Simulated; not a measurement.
# Pb, PBEsol with spin-orbit coupling: a self-consistent calculation at fixed positions

Program: an electronic-structure code (development build), plane waves with its own PAW datasets. The cell matches entry 9013418 of the Crystallography Open Database, at 1.015 times its volume per atom.

## Input

Lengths are in Å, energies in eV and positions fractional. Keys for the starting density, mixing and convergence are left out.

```yaml
crystal:
  lattice:
    - [0.0, 2.472386, 2.472386]
    - [2.472386, 0.0, 2.472386]
    - [2.472386, 2.472386, 0.0]
  atoms:
    - { symbol: Pb, position: [0.0, 0.0, 0.0] }
kpoints:
  mp_grid: { grid: [6, 6, 6], shift: [0.0, 0.0, 0.0] }
magnetization:
  noncollinear: true
  spin_orbit: true
scf:
  occupations: { method: fermi_dirac, width: 0.1107 }
hamiltonian:
  pseudopotentials: { kind: paw_fr }
  xc: pbesol
basis:
  ecutwfc: 420
```

## Result

- Free energy: -11792.6785 eV per cell, -11792.6785 eV per atom (its zero depends on the PAW datasets)
- Energy extrapolated to zero smearing: -11792.6568 eV per cell
- Valence electrons: 14
- k-points at the start of the run: 16
- Spin: spinor wavefunctions, with every site's spin moment under 0.01 μB

Electrons near each atom are the smooth valence density's integral over a sphere (radii in Å: Pb 1.40). The spheres may overlap, only waves up to 11 Å⁻¹ are summed, and the values aren't ionic charges.

| Atom | Electrons |
|---|---|
| Pb 1 | 12.01 |

Long-wave Fourier components of the smooth valence density, as its integral over the cell times exp(-iG·r), in electrons:

| h k l | d, Å | Re | Im |
|---|---|---|---|
| 0 0 1 | 2.855 | 7.07 | 0.00 |
| 0 1 0 | 2.855 | 7.07 | 0.00 |
| 1 0 0 | 2.855 | 7.07 | 0.00 |
| 1 1 1 | 2.855 | 7.07 | 0.00 |
| 0 1 1 | 2.472 | 5.91 | 0.00 |
| 1 0 1 | 2.472 | 5.91 | 0.00 |
| 1 1 0 | 2.472 | 5.91 | 0.00 |
| 0 1 -1 | 1.748 | 3.27 | 0.00 |
| 1 0 -1 | 1.748 | 3.27 | 0.00 |
| 1 1 2 | 1.748 | 3.27 | 0.00 |
| 1 -1 0 | 1.748 | 3.27 | 0.00 |
| 1 2 1 | 1.748 | 3.27 | 0.00 |
| 2 1 1 | 1.748 | 3.27 | 0.00 |
| 0 1 2 | 1.491 | 2.20 | 0.00 |

This state isn't known to be the ground state.
